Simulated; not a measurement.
# KRh2C2, PBE: a self-consistent calculation at fixed positions

Program: an electronic-structure code (development build), plane waves with its own PAW datasets. The cell is a known structure type with other elements put in, then strained and with its atoms displaced. It was generated, and needn't be a real material.

## Input

Lengths are in Å, energies in eV and positions fractional. Keys for the starting density, mixing and convergence are left out.

```yaml
crystal:
  lattice:
    - [-0.008352, 3.635562, -0.016432]
    - [3.625391, -0.008352, 0.023845]
    - [1.768658, 1.841074, -6.104754]
  atoms:
    - { symbol: K, position: [0.002576, 0.004615, 0.993215] }
    - { symbol: Rh, position: [0.739499, 0.246399, 0.513469] }
    - { symbol: Rh, position: [0.256747, 0.73836, 0.495352] }
    - { symbol: C, position: [0.350045, 0.347951, 0.278803] }
    - { symbol: C, position: [0.649438, 0.610738, 0.726318] }
kpoints:
  mp_grid: { grid: [5, 5, 3], shift: [0.0, 0.5, 0.5] }
magnetization:
  spin_polarized: false
scf:
  occupations: { method: fermi_dirac }
  lower_state_search: "off"
hamiltonian:
  pseudopotentials: { kind: paw }
  xc: pbe
basis:
  ecutwfc: 420
```

## Result

- Free energy: -14841.4489 eV per cell, -2968.2898 eV per atom (its zero depends on the PAW datasets)
- Energy extrapolated to zero smearing: -14841.4100 eV per cell
- Valence electrons: 51
- k-points at the start of the run: 38
- Spin: not polarised

Electrons near each atom are the smooth valence density's integral over a sphere (radii in Å: K 1.40, Rh 1.40, C 1.06). The spheres may overlap, only waves up to 11 Å⁻¹ are summed, and the values aren't ionic charges.

| Atom | Electrons |
|---|---|
| K 1 | 7.88 |
| Rh 2 | 16.46 |
| Rh 3 | 16.45 |
| C 4 | 3.39 |
| C 5 | 3.43 |

Long-wave Fourier components of the smooth valence density, as its integral over the cell times exp(-iG·r), in electrons:

| h k l | d, Å | Re | Im |
|---|---|---|---|
| 0 0 1 | 6.108 | -23.5 | 1.17 |
| 1 0 1 | 3.493 | 1.88 | 0.20 |
| 0 1 0 | 3.488 | 1.50 | -0.66 |
| 1 0 0 | 3.476 | 1.25 | -0.11 |
| 0 1 1 | 3.463 | 4.39 | -0.25 |
| 0 0 2 | 3.054 | 22.1 | -0.62 |
| 0 1 -1 | 2.725 | 7.23 | 0.10 |
| 1 0 2 | 2.724 | 8.96 | 0.16 |
| 1 0 -1 | 2.700 | 10.2 | -0.11 |
| 0 1 2 | 2.690 | 5.21 | 0.59 |
| 1 -1 0 | 2.573 | -10.4 | 0.23 |
| 1 1 1 | 2.561 | -10.4 | -0.16 |
| 1 -1 1 | 2.384 | 20.7 | -0.83 |
| 1 1 0 | 2.364 | 20.0 | 0.74 |

This state isn't known to be the ground state.
